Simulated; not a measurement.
# Se4As4Ni4, PBE: a self-consistent calculation at fixed positions

Program: an electronic-structure code (development build), plane waves with its own PAW datasets. The cell is a slab in vacuum. It was generated, and needn't be a real material.

## Input

Lengths are in Å, energies in eV and positions fractional. Keys for the starting density, mixing and convergence are left out.

```yaml
crystal:
  lattice:
    - [5.745202, 0.0, 0.0]
    - [-0.039514, -6.054152, 0.0]
    - [0.0, 0.0, 22.548871]
  atoms:
    - { symbol: Se, position: [0.669273, 0.641954, 0.54304164] }
    - { symbol: Se, position: [0.834006, 0.147729, 0.48631562] }
    - { symbol: Se, position: [0.149008, 0.421627, 0.61117875] }
    - { symbol: Se, position: [0.301448, 0.856299, 0.41558075] }
    - { symbol: As, position: [0.383896, 0.424588, 0.48322239] }
    - { symbol: As, position: [0.097088, 0.936517, 0.53764502] }
    - { symbol: As, position: [0.972163, 0.566101, 0.41494504] }
    - { symbol: As, position: [0.566566, 0.109576, 0.62304099] }
    - { symbol: Ni, position: [0.965395, 0.999111, 0.37695901] }
    - { symbol: Ni, position: [0.492104, 0.492364, 0.39644187] }
    - { symbol: Ni, position: [0.547264, 0.994436, 0.52054956] }
    - { symbol: Ni, position: [0.001688, 0.524426, 0.51518072] }
kpoints:
  mp_grid: { grid: [3, 3, 1], shift: [0.5, 0.5, 0.0] }
magnetization:
  spin_polarized: false
scf:
  occupations: { method: gaussian, width: 0.262 }
  lower_state_search: "off"
hamiltonian:
  pseudopotentials: { kind: paw }
  xc: pbe
efield:
  axis: 3
  dipole_correction: true
basis:
  ecutwfc: 420
```

## Result

- Free energy: -64653.5747 eV per cell, -5387.7979 eV per atom (its zero depends on the PAW datasets)
- Energy extrapolated to zero smearing: -64653.4302 eV per cell
- Valence electrons: 196
- k-points at the start of the run: 5
- Spin: not polarised

Electrons near each atom are the smooth valence density's integral over a sphere (radii in Å: Se 1.40, As 1.40, Ni 1.38). The spheres may overlap, only waves up to 11 Å⁻¹ are summed, and the values aren't ionic charges.

| Atom | Electrons |
|---|---|
| Se 1 | 15.20 |
| Se 2 | 15.42 |
| Se 3 | 14.73 |
| Se 4 | 14.99 |
| As 5 | 14.24 |
| As 6 | 13.90 |
| As 7 | 13.91 |
| As 8 | 13.54 |
| Ni 9 | 17.20 |
| Ni 10 | 17.52 |
| Ni 11 | 18.05 |
| Ni 12 | 18.17 |

Long-wave Fourier components of the smooth valence density, as its integral over the cell times exp(-iG·r), in electrons:

| h k l | d, Å | Re | Im |
|---|---|---|---|
| 0 0 1 | 22.549 | -172 | -9.50 |
| 0 0 2 | 11.274 | 112 | 14.3 |
| 0 0 3 | 7.516 | -44.9 | -11.2 |
| 0 1 0 | 6.054 | -5.60 | 2.63 |
| 0 1 1 | 5.847 | 18.4 | -3.22 |
| 0 1 -1 | 5.847 | -5.71 | -4.63 |
| 1 0 0 | 5.745 | 6.48 | -1.66 |
| 0 0 4 | 5.637 | -2.31 | -0.16 |
| 1 0 1 | 5.567 | -7.54 | -7.82 |
| 1 0 -1 | 5.567 | -3.43 | 7.84 |
| 0 1 2 | 5.334 | -23.8 | 3.21 |
| 0 1 -2 | 5.334 | 9.27 | 9.33 |
| 1 0 2 | 5.119 | 7.89 | 14.2 |
| 1 0 -2 | 5.119 | -1.68 | -5.32 |

This state isn't known to be the ground state.
